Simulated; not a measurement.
# S7KP2InSi, r2SCAN: a self-consistent calculation at fixed positions

Program: an electronic-structure code (development build), plane waves with its own PAW datasets. The cell is a crystal's, with a point defect. It was generated, and needn't be a real material.

## Input

Lengths are in Å, energies in eV and positions fractional. Keys for the starting density, mixing and convergence are left out.

```yaml
crystal:
  lattice:
    - [4.492931, 5.0934, 0.04032]
    - [4.579445, -5.169344, -0.037627]
    - [1.011691, -0.057269, -6.412249]
  atoms:
    - { symbol: S, position: [0.706469, 0.583197, 0.272234] }
    - { symbol: S, position: [0.354589, 0.276476, 0.667318] }
    - { symbol: S, position: [0.888385, 0.51417, 0.858014] }
    - { symbol: S, position: [0.469554, 0.101665, 0.173343] }
    - { symbol: K, position: [0.907635, 0.095952, 0.543933] }
    - { symbol: P, position: [0.94778, 0.633788, 0.073764] }
    - { symbol: P, position: [0.371054, 0.020899, 0.909758] }
    - { symbol: In, position: [0.477673, 0.484475, 0.053208] }
    - { symbol: S, position: [0.029917, 0.944273, 0.016255] }
    - { symbol: S, position: [0.203001, 0.536546, 0.292834] }
    - { symbol: S, position: [0.504617, 0.815236, 0.731245] }
    - { symbol: Si, position: [0.388096, 0.802089, 0.347557] }
kpoints:
  mp_grid: { grid: [3, 3, 3], shift: [0.0, 0.0, 0.0] }
magnetization:
  spin_polarized: false
scf:
  occupations: { method: fermi_dirac }
  lower_state_search: "off"
hamiltonian:
  pseudopotentials: { kind: paw }
  xc: r2scan
basis:
  ecutwfc: 500
```

## Result

- Free energy: -15652.7032 eV per cell, -1304.3919 eV per atom (its zero depends on the PAW datasets)
- Energy extrapolated to zero smearing: -15652.6279 eV per cell
- Valence electrons: 78
- k-points at the start of the run: 14
- Spin: not polarised

Electrons near each atom are the smooth valence density's integral over a sphere (radii in Å: S 1.32, K 1.40, P 1.39, In 1.40, Si 1.40). The spheres may overlap, only waves up to 11 Å⁻¹ are summed, and the values aren't ionic charges.

| Atom | Electrons |
|---|---|
| S 1 | 5.69 |
| S 2 | 5.19 |
| S 3 | 5.79 |
| S 4 | 5.62 |
| K 5 | 7.79 |
| P 6 | 5.91 |
| P 7 | 4.99 |
| In 8 | 11.58 |
| S 9 | 5.39 |
| S 10 | 5.45 |
| S 11 | 5.28 |
| Si 12 | 3.32 |

Long-wave Fourier components of the smooth valence density, as its integral over the cell times exp(-iG·r), in electrons:

| h k l | d, Å | Re | Im |
|---|---|---|---|
| 0 1 0 | 6.798 | -7.23 | 2.33 |
| 1 0 0 | 6.702 | -10.3 | -3.43 |
| 0 0 1 | 6.412 | 13.7 | -4.96 |
| 1 -1 0 | 5.130 | 8.60 | -3.77 |
| 0 1 1 | 4.994 | -5.55 | 14.1 |
| 1 0 1 | 4.901 | -7.86 | 0.84 |
| 1 1 0 | 4.481 | 2.86 | -0.73 |
| 1 0 -1 | 4.405 | -5.97 | -5.02 |
| 0 1 -1 | 4.392 | -13.6 | -3.68 |
| 1 -1 -1 | 4.036 | 6.74 | -13.7 |
| 1 -1 1 | 3.977 | 1.52 | -15.4 |
| 1 1 1 | 3.974 | 5.02 | -2.88 |
| 1 1 -1 | 3.431 | -3.64 | 5.07 |
| 0 2 0 | 3.399 | 16.5 | -7.78 |

This state isn't known to be the ground state.
